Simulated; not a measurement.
# Ca7N2CsTl2, r2SCAN: a self-consistent calculation at fixed positions

Program: an electronic-structure code (development build), plane waves with its own PAW datasets. The cell is a crystal's, with a point defect. It was generated, and needn't be a real material.

## Input

Lengths are in Å, energies in eV and positions fractional. Keys for the starting density, mixing and convergence are left out.

```yaml
crystal:
  lattice:
    - [5.200875, 0.002234, 0.090142]
    - [2.594794, -12.786744, 0.102557]
    - [-0.089774, 0.02266, -5.107991]
  atoms:
    - { symbol: Ca, position: [0.011, 0.001638, 0.996261] }
    - { symbol: "N", position: [0.107831, 0.795427, 0.016757] }
    - { symbol: "N", position: [0.89629, 0.207555, 0.002766] }
    - { symbol: Ca, position: [0.402243, 0.200018, 0.011562] }
    - { symbol: Ca, position: [0.595689, 0.800814, 0.999537] }
    - { symbol: Ca, position: [0.196905, 0.602493, 0.004615] }
    - { symbol: Ca, position: [0.800854, 0.396722, 0.004874] }
    - { symbol: Cs, position: [0.293657, 0.415422, 0.499746] }
    - { symbol: Tl, position: [0.70952, 0.588329, 0.501515] }
    - { symbol: Tl, position: [0.509718, 4.6e-05, 0.500484] }
    - { symbol: Ca, position: [0.092967, 0.797957, 0.507926] }
    - { symbol: Ca, position: [0.900331, 0.204172, 0.504995] }
kpoints:
  mp_grid: { grid: [4, 2, 4], shift: [0.5, 0.5, 0.0] }
magnetization:
  spin_polarized: false
scf:
  occupations: { method: gaussian, width: 0.1946 }
  lower_state_search: "off"
hamiltonian:
  pseudopotentials: { kind: paw }
  xc: r2scan
basis:
  ecutwfc: 500
```

## Result

- Free energy: -42129.3544 eV per cell, -3510.7795 eV per atom (its zero depends on the PAW datasets)
- Energy extrapolated to zero smearing: -42129.2667 eV per cell
- Valence electrons: 115
- k-points at the start of the run: 16
- Spin: not polarised

Electrons near each atom are the smooth valence density's integral over a sphere (radii in Å: Ca 1.40, N 1.02, Cs 1.40, Tl 1.40). The spheres may overlap, only waves up to 11 Å⁻¹ are summed, and the values aren't ionic charges.

| Atom | Electrons |
|---|---|
| Ca 1 | 8.36 |
| N 2 | 4.66 |
| N 3 | 4.66 |
| Ca 4 | 8.41 |
| Ca 5 | 8.37 |
| Ca 6 | 8.42 |
| Ca 7 | 8.48 |
| Cs 8 | 6.75 |
| Tl 9 | 11.35 |
| Tl 10 | 11.30 |
| Ca 11 | 8.40 |
| Ca 12 | 8.43 |

Long-wave Fourier components of the smooth valence density, as its integral over the cell times exp(-iG·r), in electrons:

| h k l | d, Å | Re | Im |
|---|---|---|---|
| 0 1 0 | 12.787 | 3.21 | 2.21 |
| 0 2 0 | 6.394 | -3.11 | -3.95 |
| 0 0 1 | 5.106 | 5.97 | -0.64 |
| 1 0 0 | 5.095 | 5.50 | 4.57 |
| 1 1 0 | 5.093 | 4.97 | -4.17 |
| 0 1 -1 | 4.756 | 1.90 | -2.94 |
| 0 1 1 | 4.727 | 1.22 | -2.25 |
| 1 -1 0 | 4.441 | -7.40 | -3.15 |
| 1 2 0 | 4.436 | -7.19 | 2.66 |
| 0 3 0 | 4.263 | -6.54 | 4.57 |
| 0 2 -1 | 4.007 | -11.6 | 3.61 |
| 0 2 1 | 3.972 | -11.7 | 4.56 |
| 1 1 -1 | 3.672 | 8.15 | 2.41 |
| 1 0 -1 | 3.667 | 7.97 | -5.87 |

This state isn't known to be the ground state.
